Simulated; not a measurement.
# Li2Cu4N8, PBE: a self-consistent calculation at fixed positions

Program: an electronic-structure code (development build), plane waves with its own PAW datasets. The cell is a known structure type with other elements put in, at an estimated volume. It was generated, and needn't be a real material.

## Input

Lengths are in Å, energies in eV and positions fractional. Keys for the starting density, mixing and convergence are left out.

```yaml
crystal:
  lattice:
    - [0.0, 4.16268258, 4.16268258]
    - [4.16268258, 0.0, 4.16268258]
    - [4.16268258, 4.16268258, 0.0]
  atoms:
    - { symbol: Li, position: [0.0, 0.0, 0.0] }
    - { symbol: Li, position: [0.25, 0.25, 0.25] }
    - { symbol: Cu, position: [0.625, 0.625, 0.625], spin: 1.0 }
    - { symbol: Cu, position: [0.125, 0.625, 0.625], spin: 1.0 }
    - { symbol: Cu, position: [0.625, 0.625, 0.125], spin: 1.0 }
    - { symbol: Cu, position: [0.625, 0.125, 0.625], spin: 1.0 }
    - { symbol: "N", position: [0.387, 0.387, 0.387] }
    - { symbol: "N", position: [0.411, 0.863, 0.863] }
    - { symbol: "N", position: [0.387, 0.387, 0.839] }
    - { symbol: "N", position: [0.863, 0.411, 0.863] }
    - { symbol: "N", position: [0.839, 0.387, 0.387] }
    - { symbol: "N", position: [0.863, 0.863, 0.863] }
    - { symbol: "N", position: [0.387, 0.839, 0.387] }
    - { symbol: "N", position: [0.863, 0.863, 0.411] }
kpoints:
  mp_grid: { grid: [4, 4, 4], shift: [0.0, 0.0, 0.0] }
magnetization:
  spin_polarized: true
scf:
  occupations: { method: fermi_dirac }
hamiltonian:
  pseudopotentials: { kind: paw }
  xc: pbe
basis:
  ecutwfc: 420
```

## Result

- Free energy: -29965.1071 eV per cell, -2140.3648 eV per atom (its zero depends on the PAW datasets)
- Energy extrapolated to zero smearing: -29965.0066 eV per cell
- Valence electrons: 122
- k-points at the start of the run: 8
- Spin: collinear, with every site's spin moment under 0.01 μB

Electrons near each atom are the smooth valence density's integral over a sphere (radii in Å: Li 1.40, Cu 1.40, N 1.02). The spheres may overlap, only waves up to 11 Å⁻¹ are summed, and the values aren't ionic charges.

| Atom | Electrons |
|---|---|
| Li 1 | 3.52 |
| Li 2 | 3.52 |
| Cu 3 | 19.55 |
| Cu 4 | 19.55 |
| Cu 5 | 19.55 |
| Cu 6 | 19.55 |
| N 7 | 4.60 |
| N 8 | 4.60 |
| N 9 | 4.60 |
| N 10 | 4.60 |
| N 11 | 4.60 |
| N 12 | 4.60 |
| N 13 | 4.60 |
| N 14 | 4.60 |

Long-wave Fourier components of the smooth valence density, as its integral over the cell times exp(-iG·r), in electrons:

| h k l | d, Å | Re | Im |
|---|---|---|---|
| 0 0 1 | 4.807 | -24.0 | 24.0 |
| 0 1 0 | 4.807 | -24.0 | 24.0 |
| 1 0 0 | 4.807 | -24.0 | 24.0 |
| 1 1 1 | 4.807 | -24.0 | -24.0 |
| 0 1 -1 | 2.943 | 4.31 | 0.00 |
| 1 0 -1 | 2.943 | 4.31 | 0.00 |
| 1 1 2 | 2.943 | 4.31 | 0.00 |
| 1 2 1 | 2.943 | 4.31 | 0.00 |
| 1 -1 0 | 2.943 | 4.31 | 0.00 |
| 2 1 1 | 2.943 | 4.31 | 0.00 |
| 0 1 2 | 2.510 | 19.7 | 19.7 |
| 0 2 1 | 2.510 | 19.7 | 19.7 |
| 1 0 2 | 2.510 | 19.7 | 19.7 |
| 1 1 -1 | 2.510 | 19.7 | -19.7 |

This state isn't known to be the ground state.
